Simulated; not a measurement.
# CrB4, HSE06: a self-consistent calculation at fixed positions

Program: an electronic-structure code (development build), plane waves with its own PAW datasets. The cell is strained, with displaced atoms. It was generated, and needn't be a real material.

## Input

Lengths are in Å, energies in eV and positions fractional. Keys for the starting density, mixing and convergence are left out.

```yaml
crystal:
  lattice:
    - [0.017549, 0.016214, 2.941752]
    - [2.35573, -2.689593, 1.469898]
    - [2.359787, 2.708295, -1.440882]
  atoms:
    - { symbol: Cr, position: [0.973718, 0.024207, 0.000945], spin: 3.0 }
    - { symbol: B, position: [0.337465, 0.850723, 0.549281] }
    - { symbol: B, position: [0.660931, 0.11745, 0.459055] }
    - { symbol: B, position: [0.709793, 0.555018, 0.885762] }
    - { symbol: B, position: [0.367439, 0.458672, 0.184916] }
kpoints:
  mp_grid: { grid: [4, 3, 3], shift: [0, 0, 0] }
magnetization:
  spin_polarized: true
scf:
  occupations: { method: fermi_dirac }
hamiltonian:
  pseudopotentials: { kind: paw }
  xc: hse06
basis:
  ecutwfc: 420
```

## Result

The hybrid ran on the mesh above. Its free energy and density were then corrected to a 7×5×5 mesh, by adding the change that a PBE run showed between the two meshes.

- Free energy: -4000.9147 eV per cell, -800.1829 eV per atom (its zero depends on the PAW datasets)
- Valence electrons: 26
- k-points at the start of the run: 19
- Spin: collinear, with every site's spin moment under 0.01 μB

Electrons near each atom are the smooth valence density's integral over a sphere (radii in Å: Cr 1.40, B 1.15). The spheres may overlap, only waves up to 11 Å⁻¹ are summed, and the values aren't ionic charges.

| Atom | Electrons |
|---|---|
| Cr 1 | 14.76 |
| B 2 | 3.45 |
| B 3 | 3.43 |
| B 4 | 3.29 |
| B 5 | 3.42 |

Long-wave Fourier components of the smooth valence density, as its integral over the cell times exp(-iG·r), in electrons:

| h k l | d, Å | Re | Im |
|---|---|---|---|
| 0 0 1 | 3.570 | 9.08 | -0.42 |
| 0 1 0 | 3.542 | 9.29 | -1.24 |
| 0 1 -1 | 2.707 | 6.85 | -1.61 |
| 1 0 0 | 2.597 | 6.27 | 1.62 |
| 1 1 -1 | 2.573 | 5.88 | 0.15 |
| 1 1 0 | 2.509 | 9.20 | 0.09 |
| 1 0 -1 | 2.482 | 9.46 | 1.41 |
| 0 1 1 | 2.358 | 4.79 | -0.97 |
| 1 0 1 | 1.853 | 5.79 | 1.32 |
| 1 -1 0 | 1.834 | 5.32 | 1.84 |
| 1 2 -1 | 1.828 | 5.65 | -1.03 |
| 1 1 -2 | 1.825 | 5.61 | 0.06 |
| 0 0 2 | 1.785 | 5.94 | -0.01 |
| 0 2 0 | 1.771 | 5.63 | -1.68 |

This state isn't known to be the ground state.
